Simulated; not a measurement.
# Bi4Pr2Au2, PBE: a self-consistent calculation at fixed positions

Program: an electronic-structure code (development build), plane waves with its own PAW datasets. The cell matches entry 1561801 of the Crystallography Open Database, at 1.003 times its volume per atom.

## Input

Lengths are in Å, energies in eV and positions fractional. Keys for the starting density, mixing and convergence are left out.

```yaml
crystal:
  lattice:
    - [4.625851, 0.0, 0.0]
    - [0.0, 4.625851, 0.0]
    - [0.0, 0.0, 9.873608]
  atoms:
    - { symbol: Bi, position: [0.25, 0.25, 0.81824] }
    - { symbol: Bi, position: [0.75, 0.75, 0.18176] }
    - { symbol: Pr, position: [0.75, 0.75, 0.7625] }
    - { symbol: Pr, position: [0.25, 0.25, 0.2375] }
    - { symbol: Bi, position: [0.75, 0.25, 0.5] }
    - { symbol: Bi, position: [0.25, 0.75, 0.5] }
    - { symbol: Au, position: [0.75, 0.25, 0.0] }
    - { symbol: Au, position: [0.25, 0.75, 0.0] }
kpoints:
  mp_grid: { grid: [4, 4, 2], shift: [0.5, 0.5, 0.5] }
magnetization:
  spin_polarized: false
scf:
  occupations: { method: fermi_dirac }
  lower_state_search: "off"
hamiltonian:
  pseudopotentials: { kind: paw }
  xc: pbe
basis:
  ecutwfc: 420
```

## Result

- Free energy: -89757.6505 eV per cell, -11219.7063 eV per atom (its zero depends on the PAW datasets)
- Energy extrapolated to zero smearing: -89757.2264 eV per cell
- Valence electrons: 124
- k-points at the start of the run: 3
- Spin: not polarised

Electrons near each atom are the smooth valence density's integral over a sphere (radii in Å: Bi 1.40, Pr 1.40, Au 1.40). The spheres may overlap, only waves up to 11 Å⁻¹ are summed, and the values aren't ionic charges.

| Atom | Electrons |
|---|---|
| Bi 1 | 12.94 |
| Bi 2 | 12.94 |
| Pr 3 | 10.41 |
| Pr 4 | 10.41 |
| Bi 5 | 12.87 |
| Bi 6 | 12.87 |
| Au 7 | 17.88 |
| Au 8 | 17.88 |

Long-wave Fourier components of the smooth valence density, as its integral over the cell times exp(-iG·r), in electrons:

| h k l | d, Å | Re | Im |
|---|---|---|---|
| 0 0 1 | 9.874 | 21.7 | 0.00 |
| 0 0 2 | 4.937 | 21.4 | 0.00 |
| 0 1 1 | 4.189 | 2.98 | 0.00 |
| 0 1 -1 | 4.189 | -2.98 | 0.00 |
| 1 0 1 | 4.189 | 2.98 | 0.00 |
| 1 0 -1 | 4.189 | -2.98 | 0.00 |
| 0 1 2 | 3.376 | 11.4 | 0.00 |
| 0 1 -2 | 3.376 | -11.4 | 0.00 |
| 1 0 2 | 3.376 | 11.4 | 0.00 |
| 1 0 -2 | 3.376 | -11.4 | 0.00 |
| 0 0 3 | 3.291 | -11.6 | 0.00 |
| 1 1 0 | 3.271 | 12.8 | 0.00 |
| 1 -1 0 | 3.271 | -12.8 | 0.00 |
| 1 1 1 | 3.105 | 0.07 | 0.00 |

This state isn't known to be the ground state.
